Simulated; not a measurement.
# WO6Cs2, a composed functional: a self-consistent calculation at fixed positions

Program: an electronic-structure code (development build), plane waves with its own PAW datasets. The cell is a known structure type with other elements put in, then strained and with its atoms displaced. It was generated, and needn't be a real material.

## Input

Lengths are in Å, energies in eV and positions fractional. Keys for the starting density, mixing and convergence are left out.

```yaml
crystal:
  lattice:
    - [-0.033528, 4.275932, 4.281999]
    - [4.296446, -0.012961, 4.261432]
    - [4.302709, 4.261628, -0.019224]
  atoms:
    - { symbol: W, position: [0.993661, 0.992584, 0.023592] }
    - { symbol: O, position: [0.756343, 0.222638, 0.254446] }
    - { symbol: O, position: [0.244993, 0.741738, 0.257867] }
    - { symbol: O, position: [0.228962, 0.797839, 0.754014] }
    - { symbol: O, position: [0.755151, 0.237635, 0.764898] }
    - { symbol: O, position: [0.249032, 0.235819, 0.766055] }
    - { symbol: O, position: [0.759239, 0.751129, 0.2428] }
    - { symbol: Cs, position: [0.277361, 0.244918, 0.226825] }
    - { symbol: Cs, position: [0.749037, 0.736085, 0.757286] }
kpoints:
  mp_grid: { grid: [4, 4, 4], shift: [0.0, 0.5, 0.0] }
magnetization:
  spin_polarized: false
scf:
  occupations: { method: fermi_dirac }
  lower_state_search: "off"
hamiltonian:
  pseudopotentials: { kind: paw }
  xc: { exchange: { rpw86: 0.25, pbe: 0.75 }, correlation: lda }
basis:
  ecutwfc: 420
```

## Result

- Free energy: -25438.2209 eV per cell, -2826.4690 eV per atom (its zero depends on the PAW datasets)
- Energy extrapolated to zero smearing: -25437.9377 eV per cell
- Valence electrons: 68
- k-points at the start of the run: 32
- Spin: not polarised

Electrons near each atom are the smooth valence density's integral over a sphere (radii in Å: W 1.40, O 0.95, Cs 1.40). The spheres may overlap, only waves up to 11 Å⁻¹ are summed, and the values aren't ionic charges.

| Atom | Electrons |
|---|---|
| W 1 | 12.47 |
| O 2 | 5.50 |
| O 3 | 5.44 |
| O 4 | 5.47 |
| O 5 | 5.41 |
| O 6 | 5.40 |
| O 7 | 5.46 |
| Cs 8 | 6.74 |
| Cs 9 | 6.74 |

Long-wave Fourier components of the smooth valence density, as its integral over the cell times exp(-iG·r), in electrons:

| h k l | d, Å | Re | Im |
|---|---|---|---|
| 1 0 0 | 4.981 | 10.9 | 0.56 |
| 0 0 1 | 4.959 | 12.3 | -1.56 |
| 0 1 0 | 4.949 | 13.1 | 0.34 |
| 1 1 1 | 4.929 | 12.6 | -0.72 |
| 0 1 1 | 4.316 | 10.2 | -1.09 |
| 1 1 0 | 4.281 | 9.85 | 1.39 |
| 1 0 1 | 4.275 | 9.85 | -0.31 |
| 1 0 -1 | 3.054 | 4.36 | 0.53 |
| 1 -1 0 | 3.047 | 4.96 | -1.88 |
| 1 1 2 | 3.028 | 4.41 | -0.08 |
| 1 2 1 | 3.026 | 5.09 | 1.58 |
| 2 1 1 | 3.026 | 4.47 | -0.07 |
| 0 1 -1 | 3.025 | 4.24 | -0.68 |
| 1 -1 -1 | 2.610 | 4.72 | 0.37 |

This state isn't known to be the ground state.
